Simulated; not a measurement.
# Tl2Se6O2K6S, PBEsol: a self-consistent calculation at fixed positions

Program: an electronic-structure code (development build), plane waves with its own PAW datasets. The cell is a crystal's, with a point defect. It was generated, and needn't be a real material.

## Input

Lengths are in Å, energies in eV and positions fractional. Keys for the starting density, mixing and convergence are left out.

```yaml
crystal:
  lattice:
    - [7.716861, 0.01962, 0.00416]
    - [-2.696131, 7.914827, -0.010327]
    - [-1.963193, -1.392292, 8.207471]
  atoms:
    - { symbol: Tl, position: [0.039868, 0.618992, 0.70468] }
    - { symbol: Tl, position: [0.929218, 0.354716, 0.305498] }
    - { symbol: Se, position: [0.291649, 0.667397, 0.963308] }
    - { symbol: Se, position: [0.682615, 0.36029, 0.069947] }
    - { symbol: Se, position: [0.214278, 0.73123, 0.430308] }
    - { symbol: Se, position: [0.770597, 0.30906, 0.543675] }
    - { symbol: Se, position: [0.824297, 0.818241, 0.7195] }
    - { symbol: Se, position: [0.159042, 0.203108, 0.288752] }
    - { symbol: O, position: [0.216087, 0.120752, 0.675418] }
    - { symbol: O, position: [0.75496, 0.839695, 0.328413] }
    - { symbol: K, position: [0.509475, 0.003714, 0.740024] }
    - { symbol: K, position: [0.475258, 0.026456, 0.233392] }
    - { symbol: K, position: [0.922276, 0.761782, 0.100398] }
    - { symbol: K, position: [0.055466, 0.244951, 0.91258] }
    - { symbol: K, position: [0.469994, 0.464828, 0.695594] }
    - { symbol: K, position: [0.508464, 0.534348, 0.30336] }
    - { symbol: S, position: [0.005404, 0.943568, 0.433775] }
kpoints:
  mp_grid: { grid: [3, 3, 3], shift: [0.0, 0.5, 0.0] }
magnetization:
  spin_polarized: false
scf:
  occupations: { method: cold, width: 0.2455 }
  lower_state_search: "off"
hamiltonian:
  pseudopotentials: { kind: paw }
  xc: pbesol
basis:
  ecutwfc: 420
```

## Result

- Free energy: -66244.4598 eV per cell, -3896.7329 eV per atom (its zero depends on the PAW datasets)
- Energy extrapolated to zero smearing: -66244.4621 eV per cell
- Valence electrons: 194
- k-points at the start of the run: 14
- Spin: not polarised

Electrons near each atom are the smooth valence density's integral over a sphere (radii in Å: Tl 1.40, Se 1.40, O 0.95, K 1.40, S 1.32). The spheres may overlap, only waves up to 11 Å⁻¹ are summed, and the values aren't ionic charges.

| Atom | Electrons |
|---|---|
| Tl 1 | 11.30 |
| Tl 2 | 11.44 |
| Se 3 | 15.00 |
| Se 4 | 15.05 |
| Se 5 | 14.84 |
| Se 6 | 14.98 |
| Se 7 | 14.87 |
| Se 8 | 14.99 |
| O 9 | 5.34 |
| O 10 | 5.49 |
| K 11 | 7.83 |
| K 12 | 7.82 |
| K 13 | 7.87 |
| K 14 | 7.83 |
| K 15 | 7.82 |
| K 16 | 7.86 |
| S 17 | 5.05 |

Long-wave Fourier components of the smooth valence density, as its integral over the cell times exp(-iG·r), in electrons:

| h k l | d, Å | Re | Im |
|---|---|---|---|
| 0 0 1 | 8.207 | -15.5 | -7.28 |
| 0 1 0 | 7.809 | -16.0 | 1.62 |
| 1 0 0 | 7.038 | 20.9 | 1.43 |
| 1 -1 0 | 6.471 | -14.9 | -7.55 |
| 1 0 -1 | 6.242 | -7.13 | -1.63 |
| 0 1 -1 | 6.201 | 12.6 | 0.05 |
| 1 -1 -1 | 5.376 | 0.01 | 3.18 |
| 0 1 1 | 5.236 | -27.6 | 2.94 |
| 1 -1 1 | 4.830 | 4.53 | 3.93 |
| 1 0 1 | 4.746 | -16.1 | -2.58 |
| 1 1 0 | 4.504 | 16.9 | -2.36 |
| 1 1 -1 | 4.493 | 24.5 | 9.92 |
| 0 0 2 | 4.104 | -19.7 | 1.15 |
| 1 -2 0 | 4.070 | 20.0 | 0.69 |

This state isn't known to be the ground state.
